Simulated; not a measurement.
# Pd2S2, a composed functional: a self-consistent calculation at fixed positions

Program: an electronic-structure code (development build), plane waves with its own PAW datasets. The cell is a known structure type with other elements put in, then strained and with its atoms displaced. It was generated, and needn't be a real material.

## Input

Lengths are in Å, energies in eV and positions fractional. Keys for the starting density, mixing and convergence are left out.

```yaml
crystal:
  lattice:
    - [3.754006, -0.081167, 0.009219]
    - [-0.081167, 3.779248, 0.007174]
    - [0.012631, 0.009829, 5.11697]
  atoms:
    - { symbol: Pd, position: [0.996532, 0.990432, 0.00188] }
    - { symbol: Pd, position: [0.494636, 0.486379, 0.99033] }
    - { symbol: S, position: [0.005995, 0.485553, 0.265827] }
    - { symbol: S, position: [0.498858, 0.997132, 0.74311] }
kpoints:
  mp_grid: { grid: [3, 3, 2], shift: [0, 0, 0] }
magnetization:
  spin_polarized: false
scf:
  occupations: { method: cold, width: 0.0857 }
hamiltonian:
  pseudopotentials: { kind: paw }
  xc:
    exchange: pbe
    correlation: pbe
    exx: { coeff: 0.319, omega: 0.101 }
basis:
  ecutwfc: 420
```

## Result

The hybrid ran on the mesh above. Its free energy and density were then corrected to a 5×5×4 mesh, by adding the change that a PBE run showed between the two meshes.

- Free energy: -15756.2835 eV per cell, -3939.0709 eV per atom (its zero depends on the PAW datasets)
- Valence electrons: 48
- k-points at the start of the run: 10
- Spin: not polarised

Electrons near each atom are the smooth valence density's integral over a sphere (radii in Å: Pd 1.40, S 1.32). The spheres may overlap, only waves up to 11 Å⁻¹ are summed, and the values aren't ionic charges.

| Atom | Electrons |
|---|---|
| Pd 1 | 17.85 |
| Pd 2 | 17.85 |
| S 3 | 5.49 |
| S 4 | 5.60 |

Long-wave Fourier components of the smooth valence density, as its integral over the cell times exp(-iG·r), in electrons:

| h k l | d, Å | Re | Im |
|---|---|---|---|
| 0 0 1 | 5.117 | 29.9 | 0.76 |
| 0 1 0 | 3.777 | 0.02 | -0.61 |
| 1 0 0 | 3.751 | 0.01 | -0.32 |
| 0 1 1 | 3.044 | -0.03 | 4.04 |
| 0 1 -1 | 3.033 | 0.40 | -4.57 |
| 1 0 1 | 3.033 | -0.16 | -6.12 |
| 1 0 -1 | 3.018 | -0.07 | 5.82 |
| 1 -1 0 | 2.721 | 17.2 | -0.67 |
| 1 1 0 | 2.606 | 16.6 | 1.92 |
| 0 0 2 | 2.558 | 16.5 | 1.21 |
| 1 -1 1 | 2.403 | 19.3 | -0.42 |
| 1 -1 -1 | 2.401 | 18.8 | -1.31 |
| 1 1 1 | 2.328 | 18.2 | 2.28 |
| 1 1 -1 | 2.316 | 18.3 | 1.40 |

This state isn't known to be the ground state.
